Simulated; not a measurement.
# Ge2Lu2Au2, r2SCAN: a self-consistent calculation at fixed positions

Program: an electronic-structure code (development build), plane waves with its own PAW datasets. The cell is a slab in vacuum. It was generated, and needn't be a real material.

## Input

Lengths are in Å, energies in eV and positions fractional. Keys for the starting density, mixing and convergence are left out.

```yaml
crystal:
  lattice:
    - [4.415878, 0.0, 0.0]
    - [-0.0035, 7.178517, 0.0]
    - [0.0, 0.0, 19.52937761]
  atoms:
    - { symbol: Ge, position: [0.076873, 0.712889, 0.49678164] }
    - { symbol: Ge, position: [0.582229, 0.209304, 0.43524173] }
    - { symbol: Lu, position: [0.559953, 0.99992, 0.56475828] }
    - { symbol: Lu, position: [0.570045, 0.502318, 0.56430402] }
    - { symbol: Au, position: [0.065216, 0.27933, 0.49615446] }
    - { symbol: Au, position: [0.588048, 0.804143, 0.43648211] }
kpoints:
  mp_grid: { grid: [4, 3, 1], shift: [0.0, 0.5, 0.0] }
magnetization:
  spin_polarized: false
scf:
  occupations: { method: fermi_dirac }
  lower_state_search: "off"
hamiltonian:
  pseudopotentials: { kind: paw }
  xc: r2scan
efield:
  axis: 3
  dipole_correction: true
  amplitude: -0.062
basis:
  ecutwfc: 500
```

## Result

- Free energy: -64417.6836 eV per cell, -10736.2806 eV per atom (its zero depends on the PAW datasets)
- Energy extrapolated to zero smearing: -64417.5718 eV per cell
- Valence electrons: 116
- k-points at the start of the run: 7
- Spin: not polarised

Electrons near each atom are the smooth valence density's integral over a sphere (radii in Å: Ge 1.40, Lu 1.40, Au 1.40). The spheres may overlap, only waves up to 11 Å⁻¹ are summed, and the values aren't ionic charges.

| Atom | Electrons |
|---|---|
| Ge 1 | 12.89 |
| Ge 2 | 12.79 |
| Lu 3 | 22.66 |
| Lu 4 | 22.70 |
| Au 5 | 17.93 |
| Au 6 | 17.84 |

Long-wave Fourier components of the smooth valence density, as its integral over the cell times exp(-iG·r), in electrons:

| h k l | d, Å | Re | Im |
|---|---|---|---|
| 0 0 1 | 19.529 | -108 | 5.92 |
| 0 0 2 | 9.765 | 86.2 | -10.4 |
| 0 1 0 | 7.178 | 2.86 | -0.31 |
| 0 1 1 | 6.738 | -1.04 | -2.75 |
| 0 1 -1 | 6.738 | -3.14 | 3.90 |
| 0 0 3 | 6.510 | -56.2 | 12.5 |
| 0 1 2 | 5.784 | -1.83 | 4.63 |
| 0 1 -2 | 5.784 | 1.85 | -7.21 |
| 0 0 4 | 4.882 | 24.6 | -12.2 |
| 0 1 3 | 4.822 | 5.01 | -5.06 |
| 0 1 -3 | 4.822 | 0.63 | 9.49 |
| 1 0 0 | 4.416 | -35.8 | 18.2 |
| 1 0 1 | 4.307 | 29.6 | -21.9 |
| 1 0 -1 | 4.307 | 32.1 | -9.56 |

This state isn't known to be the ground state.
